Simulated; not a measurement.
# TiS2Li, PBE: a self-consistent calculation at fixed positions

Program: an electronic-structure code (development build), plane waves with its own PAW datasets. The cell matches entry 1508368 of the Crystallography Open Database, at 1.048 times its volume per atom.

## Input

Lengths are in Å, energies in eV and positions fractional. Keys for the starting density, mixing and convergence are left out.

```yaml
crystal:
  lattice:
    - [3.461658, 0.0, 0.0]
    - [-1.730829, 2.997886, 0.0]
    - [0.0, 0.0, 5.788797]
  atoms:
    - { symbol: Ti, position: [0.0, 0.0, 0.0] }
    - { symbol: S, position: [0.3333, 0.6667, 0.25] }
    - { symbol: S, position: [0.6667, 0.3333, 0.75] }
    - { symbol: Li, position: [0.0, 0.0, 0.5] }
kpoints:
  mp_grid: { grid: [6, 6, 3], shift: [0.0, 0.0, 0.5] }
magnetization:
  spin_polarized: false
scf:
  occupations: { method: fermi_dirac }
  lower_state_search: "off"
hamiltonian:
  pseudopotentials: { kind: paw }
  xc: pbe
basis:
  ecutwfc: 420
```

## Result

- Free energy: -4514.1838 eV per cell, -1128.5460 eV per atom (its zero depends on the PAW datasets)
- Energy extrapolated to zero smearing: -4514.1440 eV per cell
- Valence electrons: 27
- k-points at the start of the run: 34
- Spin: not polarised

Electrons near each atom are the smooth valence density's integral over a sphere (radii in Å: Ti 1.40, S 1.32, Li 1.40). The spheres may overlap, only waves up to 11 Å⁻¹ are summed, and the values aren't ionic charges.

| Atom | Electrons |
|---|---|
| Ti 1 | 11.05 |
| S 2 | 5.49 |
| S 3 | 5.49 |
| Li 4 | 3.11 |

Long-wave Fourier components of the smooth valence density, as its integral over the cell times exp(-iG·r), in electrons:

| h k l | d, Å | Re | Im |
|---|---|---|---|
| 0 0 1 | 5.789 | 7.68 | 0.00 |
| 0 1 0 | 2.998 | 6.49 | 0.00 |
| 1 0 0 | 2.998 | 6.49 | 0.00 |
| 1 -1 0 | 2.998 | 6.49 | 0.00 |
| 0 0 2 | 2.894 | 3.82 | 0.00 |
| 0 1 1 | 2.662 | 8.44 | 0.00 |
| 0 1 -1 | 2.662 | 1.17 | 0.00 |
| 1 0 1 | 2.662 | 1.17 | 0.00 |
| 1 0 -1 | 2.662 | 8.44 | 0.00 |
| 1 -1 1 | 2.662 | 8.44 | 0.00 |
| 1 -1 -1 | 2.662 | 1.17 | 0.00 |
| 0 1 2 | 2.082 | 7.55 | 0.00 |
| 0 1 -2 | 2.082 | 7.48 | 0.00 |
| 1 0 2 | 2.082 | 7.48 | 0.00 |

This state isn't known to be the ground state.
